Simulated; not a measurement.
# Ni4In2, PBE: a self-consistent calculation at fixed positions

Program: an electronic-structure code (development build), plane waves with its own PAW datasets. The cell is strained, with displaced atoms. It was generated, and needn't be a real material.

## Input

Lengths are in Å, energies in eV and positions fractional. Keys for the starting density, mixing and convergence are left out.

```yaml
crystal:
  lattice:
    - [2.061932, 3.572092, -0.052346]
    - [-2.056579, 3.569001, 0.03249]
    - [-0.104163, -0.014075, 5.106102]
  atoms:
    - { symbol: Ni, position: [0.994464, 0.003581, 0.980145] }
    - { symbol: Ni, position: [0.977709, 0.962062, 0.494334] }
    - { symbol: In, position: [0.271136, 0.358551, 0.268088] }
    - { symbol: In, position: [0.651892, 0.693347, 0.748709] }
    - { symbol: Ni, position: [0.374785, 0.267435, 0.796615] }
    - { symbol: Ni, position: [0.705509, 0.619105, 0.25273] }
kpoints:
  mp_grid: { grid: [5, 5, 4], shift: [0.0, 0.0, 0.5] }
magnetization:
  spin_polarized: false
scf:
  occupations: { method: fermi_dirac, width: 0.044 }
  lower_state_search: "off"
hamiltonian:
  pseudopotentials: { kind: paw }
  xc: pbe
basis:
  ecutwfc: 420
```

## Result

- Free energy: -34551.5196 eV per cell, -5758.5866 eV per atom (its zero depends on the PAW datasets)
- Energy extrapolated to zero smearing: -34551.5068 eV per cell
- Valence electrons: 98
- k-points at the start of the run: 50
- Spin: not polarised

Electrons near each atom are the smooth valence density's integral over a sphere (radii in Å: Ni 1.38, In 1.40). The spheres may overlap, only waves up to 11 Å⁻¹ are summed, and the values aren't ionic charges.

| Atom | Electrons |
|---|---|
| Ni 1 | 17.88 |
| Ni 2 | 17.86 |
| In 3 | 12.32 |
| In 4 | 12.27 |
| Ni 5 | 18.31 |
| Ni 6 | 18.34 |

Long-wave Fourier components of the smooth valence density, as the integral over the cell of the density times exp(-iG·r), in electrons:

| h k l | d, Å | Re | Im |
|---|---|---|---|
| 0 0 1 | 5.103 | 3.01 | 0.82 |
| 1 1 0 | 3.571 | 1.63 | 3.10 |
| 1 0 0 | 3.568 | 8.65 | 4.80 |
| 0 1 0 | 3.564 | 8.11 | -0.08 |
| 1 0 -1 | 2.978 | -11.4 | 4.00 |
| 0 1 1 | 2.968 | 10.1 | 4.91 |
| 1 1 -1 | 2.933 | 9.62 | -2.27 |
| 1 1 1 | 2.918 | -11.4 | -2.03 |
| 0 1 -1 | 2.878 | -8.97 | -18.6 |
| 1 0 1 | 2.873 | 6.33 | -11.1 |
| 0 0 2 | 2.551 | -11.2 | 12.7 |
| 1 0 -2 | 2.114 | 29.5 | -0.40 |
| 0 1 2 | 2.107 | 41.6 | 4.86 |
| 1 1 -2 | 2.081 | 42.8 | 8.60 |

This state isn't known to be the ground state. Spin polarisation was switched off, and a magnetic state may lie much lower.
